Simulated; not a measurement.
# BiN2Th2, r2SCAN: a self-consistent calculation at fixed positions

Program: an electronic-structure code (development build), plane waves with its own PAW datasets. The cell is strained, with displaced atoms. It was generated, and needn't be a real material.

## Input

Lengths are in Å, energies in eV and positions fractional. Keys for the starting density, mixing and convergence are left out.

```yaml
crystal:
  lattice:
    - [0.062548, 4.012968, 0.122575]
    - [4.286651, 0.062548, 0.029813]
    - [2.124777, 1.832914, -6.695492]
  atoms:
    - { symbol: Bi, position: [0.03465, 0.975118, 0.026848] }
    - { symbol: "N", position: [0.240534, 0.734525, 0.488949] }
    - { symbol: "N", position: [0.743207, 0.258747, 0.488194] }
    - { symbol: Th, position: [0.374712, 0.380341, 0.297055] }
    - { symbol: Th, position: [0.637836, 0.666894, 0.702251] }
kpoints:
  mp_grid: { grid: [5, 5, 3], shift: [0.0, 0.0, 0.0] }
magnetization:
  spin_polarized: false
scf:
  occupations: { method: tetrahedron }
  lower_state_search: "off"
hamiltonian:
  pseudopotentials: { kind: paw }
  xc: r2scan
basis:
  ecutwfc: 500
```

## Result

- Free energy: -39676.3077 eV per cell, -7935.2615 eV per atom (its zero depends on the PAW datasets)
- Valence electrons: 49
- k-points at the start of the run: 38
- Spin: not polarised

Electrons near each atom are the smooth valence density's integral over a sphere (radii in Å: Bi 1.40, N 1.02, Th 1.40). The spheres may overlap, only waves up to 11 Å⁻¹ are summed, and the values aren't ionic charges.

| Atom | Electrons |
|---|---|
| Bi 1 | 13.00 |
| N 2 | 4.83 |
| N 3 | 4.86 |
| Th 4 | 8.65 |
| Th 5 | 8.45 |

Long-wave Fourier components of the smooth valence density, as the integral over the cell of the density times exp(-iG·r), in electrons:

| h k l | d, Å | Re | Im |
|---|---|---|---|
| 0 0 1 | 6.762 | -2.20 | -2.93 |
| 0 1 0 | 4.100 | 2.07 | 2.72 |
| 0 1 1 | 4.070 | 4.18 | 1.02 |
| 1 0 0 | 3.906 | 2.06 | -1.94 |
| 1 0 1 | 3.780 | 3.54 | -3.48 |
| 0 0 2 | 3.381 | 8.26 | -1.87 |
| 0 1 -1 | 3.126 | 16.1 | 1.41 |
| 1 0 -1 | 3.089 | 15.5 | -0.78 |
| 0 1 2 | 3.086 | 15.2 | -2.61 |
| 1 1 1 | 2.970 | 8.00 | -4.19 |
| 1 0 2 | 2.909 | 13.5 | -4.26 |
| 1 -1 0 | 2.884 | 7.19 | -2.18 |
| 1 1 0 | 2.775 | 12.8 | 0.28 |
| 1 -1 -1 | 2.687 | 11.7 | -1.79 |

This state isn't known to be the ground state.
